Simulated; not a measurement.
# Ag3Bi3Se5Te, PBE: a self-consistent calculation at fixed positions

Program: an electronic-structure code (development build), plane waves with its own PAW datasets. The cell is a crystal's, with a point defect. It was generated, and needn't be a real material.

## Input

Lengths are in Å, energies in eV and positions fractional. Keys for the starting density, mixing and convergence are left out.

```yaml
crystal:
  lattice:
    - [4.162498, -0.005315, -0.012109]
    - [-2.085852, 3.589035, 0.021892]
    - [-0.056983, 0.086055, 19.305539]
  atoms:
    - { symbol: Ag, position: [0.008569, 0.002163, 0.000475] }
    - { symbol: Bi, position: [0.998147, 0.004148, 0.499884] }
    - { symbol: Ag, position: [0.336681, 0.674664, 0.673831] }
    - { symbol: Ag, position: [0.672594, 0.335612, 0.330637] }
    - { symbol: Bi, position: [0.32675, 0.654179, 0.162436] }
    - { symbol: Bi, position: [0.667719, 0.320293, 0.837626] }
    - { symbol: Se, position: [0.014012, 0.029257, 0.255051] }
    - { symbol: Se, position: [0.005262, 0.989387, 0.748864] }
    - { symbol: Se, position: [0.326523, 0.638893, 0.926155] }
    - { symbol: Te, position: [0.665287, 0.346857, 0.075951] }
    - { symbol: Se, position: [0.313445, 0.671831, 0.406372] }
    - { symbol: Se, position: [0.676031, 0.339407, 0.594641] }
kpoints:
  mp_grid: { grid: [5, 5, 1], shift: [0.0, 0.5, 0.5] }
magnetization:
  spin_polarized: false
scf:
  occupations: { method: fermi_dirac }
  lower_state_search: "off"
hamiltonian:
  pseudopotentials: { kind: paw }
  xc: pbe
basis:
  ecutwfc: 420
```

## Result

- Free energy: -94288.6723 eV per cell, -7857.3894 eV per atom (its zero depends on the PAW datasets)
- Energy extrapolated to zero smearing: -94288.6550 eV per cell
- Valence electrons: 198
- k-points at the start of the run: 13
- Spin: not polarised

Electrons near each atom are the smooth valence density's integral over a sphere (radii in Å: Ag 1.40, Bi 1.40, Se 1.40, Te 1.40). The spheres may overlap, only waves up to 11 Å⁻¹ are summed, and the values aren't ionic charges.

| Atom | Electrons |
|---|---|
| Ag 1 | 18.10 |
| Bi 2 | 12.63 |
| Ag 3 | 17.96 |
| Ag 4 | 17.98 |
| Bi 5 | 12.79 |
| Bi 6 | 12.67 |
| Se 7 | 14.98 |
| Se 8 | 14.99 |
| Se 9 | 15.03 |
| Te 10 | 14.28 |
| Se 11 | 14.97 |
| Se 12 | 14.94 |

Long-wave Fourier components of the smooth valence density, as its integral over the cell times exp(-iG·r), in electrons:

| h k l | d, Å | Re | Im |
|---|---|---|---|
| 0 0 1 | 19.305 | 2.93 | 0.11 |
| 0 0 2 | 9.652 | -1.77 | 1.14 |
| 0 0 3 | 6.435 | 25.6 | -1.21 |
| 0 0 4 | 4.826 | 1.16 | 0.54 |
| 0 0 5 | 3.861 | -0.60 | 2.15 |
| 1 -1 0 | 3.604 | -0.01 | 0.70 |
| 1 0 0 | 3.596 | 3.48 | -3.61 |
| 0 1 0 | 3.586 | -1.65 | -1.29 |
| 1 -1 -1 | 3.549 | 13.7 | 2.03 |
| 1 -1 1 | 3.537 | 5.75 | 1.39 |
| 1 0 -1 | 3.536 | 0.87 | -1.05 |
| 1 0 1 | 3.535 | 8.89 | -3.78 |
| 0 1 1 | 3.532 | -3.95 | 0.61 |
| 0 1 -1 | 3.520 | 11.5 | -0.84 |

This state isn't known to be the ground state.
